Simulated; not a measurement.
# Mg2In2Te4, r2SCAN: a self-consistent calculation at fixed positions

Program: an electronic-structure code (development build), plane waves with its own PAW datasets. The cell is a known structure type with other elements put in, at an estimated volume. It was generated, and needn't be a real material.

## Input

Lengths are in Å, energies in eV and positions fractional. Keys for the starting density, mixing and convergence are left out.

```yaml
crystal:
  lattice:
    - [-4.053042, 4.053042, 3.426524]
    - [4.053042, -4.053042, 3.426524]
    - [4.053042, 4.053042, -3.426524]
  atoms:
    - { symbol: Mg, position: [0.25, 0.25, 0.0] }
    - { symbol: Mg, position: [0.75, 0.75, 0.0] }
    - { symbol: In, position: [0.75, 0.25, 0.5] }
    - { symbol: In, position: [0.25, 0.75, 0.5] }
    - { symbol: Te, position: [0.6813, 0.1813, 0.8626] }
    - { symbol: Te, position: [0.1813, 0.3187, 0.5] }
    - { symbol: Te, position: [0.3187, 0.8187, 0.1374] }
    - { symbol: Te, position: [0.8187, 0.6813, 0.5] }
kpoints:
  mp_grid: { grid: [4, 4, 3], shift: [0.5, 0.5, 0.0] }
magnetization:
  spin_polarized: false
scf:
  occupations: { method: fermi_dirac }
  lower_state_search: "off"
hamiltonian:
  pseudopotentials: { kind: paw }
  xc: r2scan
basis:
  ecutwfc: 500
```

## Result

- Free energy: -43057.4288 eV per cell, -5382.1786 eV per atom (its zero depends on the PAW datasets)
- Energy extrapolated to zero smearing: -43057.3714 eV per cell
- Valence electrons: 110
- k-points at the start of the run: 16
- Spin: not polarised

Electrons near each atom are the smooth valence density's integral over a sphere (radii in Å: Mg 1.40, In 1.40, Te 1.40). The spheres may overlap, only waves up to 11 Å⁻¹ are summed, and the values aren't ionic charges.

| Atom | Electrons |
|---|---|
| Mg 1 | 8.62 |
| Mg 2 | 8.62 |
| In 3 | 11.63 |
| In 4 | 11.63 |
| Te 5 | 14.21 |
| Te 6 | 14.21 |
| Te 7 | 14.21 |
| Te 8 | 14.21 |

Long-wave Fourier components of the smooth valence density, as its integral over the cell times exp(-iG·r), in electrons:

| h k l | d, Å | Re | Im |
|---|---|---|---|
| 0 0 1 | 5.732 | -13.8 | 0.00 |
| 1 -1 0 | 5.732 | -13.8 | 0.00 |
| 1 -1 1 | 4.053 | 4.11 | 0.00 |
| 1 -1 -1 | 4.053 | 4.11 | 0.00 |
| 1 1 -1 | 3.426 | 10.6 | 0.00 |
| 2 -1 0 | 3.204 | 27.5 | 0.00 |
| 2 -1 -1 | 3.204 | -27.5 | 0.00 |
| 0 1 1 | 3.204 | 27.5 | 0.00 |
| 0 1 -2 | 3.204 | -27.5 | 0.00 |
| 1 0 1 | 3.204 | -27.5 | 0.00 |
| 1 0 -2 | 3.204 | 27.5 | 0.00 |
| 1 -2 0 | 3.204 | -27.5 | 0.00 |
| 1 -2 1 | 3.204 | 27.5 | 0.00 |
| 2 0 -1 | 2.941 | -5.44 | 0.00 |

This state isn't known to be the ground state.
